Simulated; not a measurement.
# Mo4Se8Ga, a composed functional +U: a self-consistent calculation at fixed positions

Program: an electronic-structure code (development build), plane waves with its own PAW datasets. The cell is disordered. It was generated, and needn't be a real material.

## Input

Lengths are in Å, energies in eV and positions fractional. Keys for the starting density, mixing and convergence are left out.

```yaml
crystal:
  lattice:
    - [6.678464, -1.710941, 0.777665]
    - [-0.677989, 6.423768, -0.679716]
    - [2.164246, -0.084337, 6.731745]
  atoms:
    - { symbol: Mo, position: [0.782986, 0.818888, 0.00265] }
    - { symbol: Mo, position: [0.542991, 0.162699, 0.185852] }
    - { symbol: Mo, position: [0.285053, 0.909271, 0.58923] }
    - { symbol: Mo, position: [0.274774, 0.546116, 0.26133] }
    - { symbol: Se, position: [0.472899, 0.337647, 0.887968] }
    - { symbol: Se, position: [0.558983, 0.443223, 0.516191] }
    - { symbol: Se, position: [0.094364, 0.889904, 0.294723] }
    - { symbol: Se, position: [0.201651, 0.513532, 0.789036] }
    - { symbol: Se, position: [0.819374, 0.107109, 0.358834] }
    - { symbol: Se, position: [0.910531, 0.524187, 0.15693] }
    - { symbol: Se, position: [0.077034, 0.202912, 0.562223] }
    - { symbol: Se, position: [0.887041, 0.549612, 0.642522] }
    - { symbol: Ga, position: [0.397972, 0.880506, 0.916982] }
kpoints:
  mp_grid: { grid: [3, 3, 3], shift: [0.0, 0.5, 0.0] }
magnetization:
  spin_polarized: false
scf:
  occupations: { method: fermi_dirac }
  lower_state_search: "off"
hamiltonian:
  pseudopotentials: { kind: paw }
  xc:
    exchange: { pbe: { weight: 1.0, kappa: 0.903, mu: 0.1337 } }
    correlation: pbesol
  hubbard:
    projectors: all-electron-ortho-atomic
    sites: [{ species: Mo, l: d, u: 4.24, j: 0.92 }]
basis:
  ecutwfc: 420
```

## Result

- Free energy: -66787.5992 eV per cell, -5137.5076 eV per atom (its zero depends on the PAW datasets)
- Energy extrapolated to zero smearing: -66787.4243 eV per cell
- Valence electrons: 197
- k-points at the start of the run: 14
- Spin: not polarised

Electrons near each atom are the smooth valence density's integral over a sphere (radii in Å: Mo 1.40, Se 1.40, Ga 1.40). The spheres may overlap, only waves up to 11 Å⁻¹ are summed, and the values aren't ionic charges.

| Atom | Electrons |
|---|---|
| Mo 1 | 12.12 |
| Mo 2 | 12.37 |
| Mo 3 | 12.26 |
| Mo 4 | 12.23 |
| Se 5 | 14.97 |
| Se 6 | 15.05 |
| Se 7 | 15.12 |
| Se 8 | 15.08 |
| Se 9 | 14.98 |
| Se 10 | 15.11 |
| Se 11 | 15.05 |
| Se 12 | 14.99 |
| Ga 13 | 12.01 |

Eigenvalues of the Hubbard occupation matrices (for one spin):

- Mo 1 4d: 0.15 0.29 0.42 0.81 0.88
- Mo 2 4d: 0.37 0.47 0.50 0.60 0.71
- Mo 3 4d: 0.27 0.42 0.45 0.71 0.76
- Mo 4 4d: 0.23 0.30 0.59 0.70 0.80

Long-wave Fourier components of the smooth valence density, as the integral over the cell of the density times exp(-iG·r), in electrons:

| h k l | d, Å | Re | Im |
|---|---|---|---|
| 0 0 1 | 6.468 | -11.5 | -6.61 |
| 0 1 0 | 6.069 | -18.2 | -4.56 |
| 1 0 0 | 5.992 | 7.54 | -11.0 |
| 1 0 1 | 5.586 | -3.80 | -7.43 |
| 1 -1 0 | 5.207 | -11.1 | -18.2 |
| 1 -1 1 | 4.932 | -10.4 | 5.55 |
| 0 1 1 | 4.427 | -1.79 | -3.50 |
| 0 1 -1 | 4.424 | -1.73 | 36.6 |
| 1 0 -1 | 3.741 | -36.7 | 14.9 |
| 1 1 0 | 3.698 | 7.79 | 12.2 |
| 1 1 1 | 3.597 | -12.6 | 6.65 |
| 1 -1 -1 | 3.525 | -7.02 | -6.21 |
| 1 0 2 | 3.449 | -8.10 | -4.02 |
| 2 -1 1 | 3.393 | -17.3 | 13.7 |

This state isn't known to be the ground state.
